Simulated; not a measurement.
# NiClF4, B3LYP: a self-consistent calculation at fixed positions

Program: an electronic-structure code (development build), plane waves with its own PAW datasets. The cell is a crystal's, with a point defect. It was generated, and needn't be a real material.

## Input

Lengths are in Å, energies in eV and positions fractional. Keys for the starting density, mixing and convergence are left out.

```yaml
crystal:
  lattice:
    - [5.119417, -0.017252, -0.080559]
    - [-0.017252, 5.211263, -0.012329]
    - [-0.053427, -0.008177, 3.417831]
  atoms:
    - { symbol: Ni, position: [0.001625, 0.986084, 0.007825], spin: 2.0 }
    - { symbol: Cl, position: [0.484358, 0.477801, 0.493165] }
    - { symbol: F, position: [0.326496, 0.294411, 0.987255] }
    - { symbol: F, position: [0.197311, 0.788839, 0.506841] }
    - { symbol: F, position: [0.705182, 0.741445, 0.029618] }
    - { symbol: F, position: [0.803742, 0.179672, 0.512592] }
kpoints:
  mp_grid: { grid: [4, 4, 5], shift: [0, 0, 0] }
magnetization:
  spin_polarized: true
scf:
  occupations: { method: cold, width: 0.0328 }
hamiltonian:
  pseudopotentials: { kind: paw }
  xc: b3lyp
basis:
  ecutwfc: 420
```

## Result

- Free energy: -10167.2812 eV per cell, -1694.5469 eV per atom (its zero depends on the PAW datasets)
- Energy extrapolated to zero smearing: -10167.2812 eV per cell
- Valence electrons: 53
- k-points at the start of the run: 42
- Spin: collinear
- Total spin moment of the cell: about -1.0 μB

Electrons near each atom are the smooth valence density's integral over a sphere (radii in Å: Ni 1.38, Cl 1.28, F 0.96). The spheres may overlap, only waves up to 11 Å⁻¹ are summed, and the values aren't ionic charges. The spin moments are the program's own, from other spheres that don't overlap.

| Atom | Electrons | Spin moment, μB |
|---|---|---|
| Ni 1 | 16.77 | 1.70 |
| Cl 2 | 5.65 | -1.36 |
| F 3 | 6.60 | -0.45 |
| F 4 | 6.64 | -0.16 |
| F 5 | 6.63 | -0.21 |
| F 6 | 6.64 | -0.13 |

Long-wave Fourier components of the smooth valence density, as its integral over the cell times exp(-iG·r), in electrons:

| h k l | d, Å | Re | Im |
|---|---|---|---|
| 0 1 0 | 5.211 | 12.9 | 1.44 |
| 1 0 0 | 5.117 | 10.1 | -0.06 |
| 1 -1 0 | 3.664 | 20.6 | -0.43 |
| 1 1 0 | 3.639 | 20.0 | 5.29 |
| 0 0 1 | 3.417 | 10.1 | -0.75 |
| 1 0 -1 | 2.884 | 7.55 | 0.76 |
| 0 1 -1 | 2.864 | 9.07 | 1.71 |
| 0 1 1 | 2.851 | 12.2 | 1.01 |
| 1 0 1 | 2.801 | 9.61 | 0.29 |
| 0 2 0 | 2.606 | -2.04 | 3.47 |
| 2 0 0 | 2.559 | 0.06 | 1.68 |
| 1 1 -1 | 2.523 | -7.47 | 0.75 |
| 1 -1 -1 | 2.523 | 26.8 | -0.09 |
| 1 -1 1 | 2.475 | 26.6 | -3.37 |

This state isn't known to be the ground state.
